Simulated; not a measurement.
# NiAgO2, HSE06: a self-consistent calculation at fixed positions

Program: an electronic-structure code (development build), plane waves with its own PAW datasets. The cell matches entry 1509486 of the Crystallography Open Database, at 0.973 times its volume per atom.

## Input

Lengths are in Å, energies in eV and positions fractional. Keys for the starting density, mixing and convergence are left out.

```yaml
crystal:
  lattice:
    - [2.911957, 0.0, 0.0]
    - [-1.455978, 2.52183, 0.0]
    - [0.0, -1.681217, 6.066986]
  atoms:
    - { symbol: Ni, position: [0.5, 0.0, 0.5], spin: 2.0 }
    - { symbol: Ag, position: [0.0, 0.0, 0.0] }
    - { symbol: O, position: [0.1155, 0.231, 0.3465] }
    - { symbol: O, position: [0.8845, 0.769, 0.6535] }
kpoints:
  mp_grid: { grid: [7, 7, 3], shift: [0, 0, 0] }
magnetization:
  spin_polarized: true
scf:
  occupations: { method: fermi_dirac, width: 0.0124 }
hamiltonian:
  pseudopotentials: { kind: paw }
  xc: hse06
basis:
  ecutwfc: 420
```

## Result

- Free energy: -14563.5069 eV per cell, -3640.8767 eV per atom (its zero depends on the PAW datasets)
- Energy extrapolated to zero smearing: -14563.5068 eV per cell
- Valence electrons: 49
- k-points at the start of the run: 44
- Spin: collinear
- Total spin moment of the cell: about 1.0 μB

Electrons near each atom are the smooth valence density's integral over a sphere (radii in Å: Ni 1.38, Ag 1.40, O 0.95). The spheres may overlap, only waves up to 11 Å⁻¹ are summed, and the values aren't ionic charges. The spin moments are the program's own, from other spheres that don't overlap.

| Atom | Electrons | Spin moment, μB |
|---|---|---|
| Ni 1 | 18.63 | 0.90 |
| Ag 2 | 18.13 | -0.01 |
| O 3 | 5.73 | 0.04 |
| O 4 | 5.73 | 0.04 |

Long-wave Fourier components of the smooth valence density, as its integral over the cell times exp(-iG·r), in electrons:

| h k l | d, Å | Re | Im |
|---|---|---|---|
| 0 0 1 | 6.067 | -5.94 | 0.00 |
| 0 0 2 | 3.034 | 23.1 | 0.00 |
| 1 -1 0 | 2.498 | 4.44 | 0.00 |
| 0 1 -1 | 2.498 | 4.46 | 0.00 |
| 1 0 0 | 2.498 | 4.44 | 0.00 |
| 0 1 0 | 2.430 | 23.5 | 0.00 |
| 1 0 -1 | 2.430 | 23.4 | 0.00 |
| 1 -1 1 | 2.430 | 23.4 | 0.00 |
| 1 -1 -1 | 2.206 | 14.1 | 0.00 |
| 0 1 -2 | 2.206 | 14.1 | 0.00 |
| 1 0 1 | 2.206 | 14.1 | 0.00 |
| 0 1 1 | 2.073 | -7.56 | 0.00 |
| 1 -1 2 | 2.073 | -7.42 | 0.00 |
| 1 0 -2 | 2.073 | -7.42 | 0.00 |

This state isn't known to be the ground state.
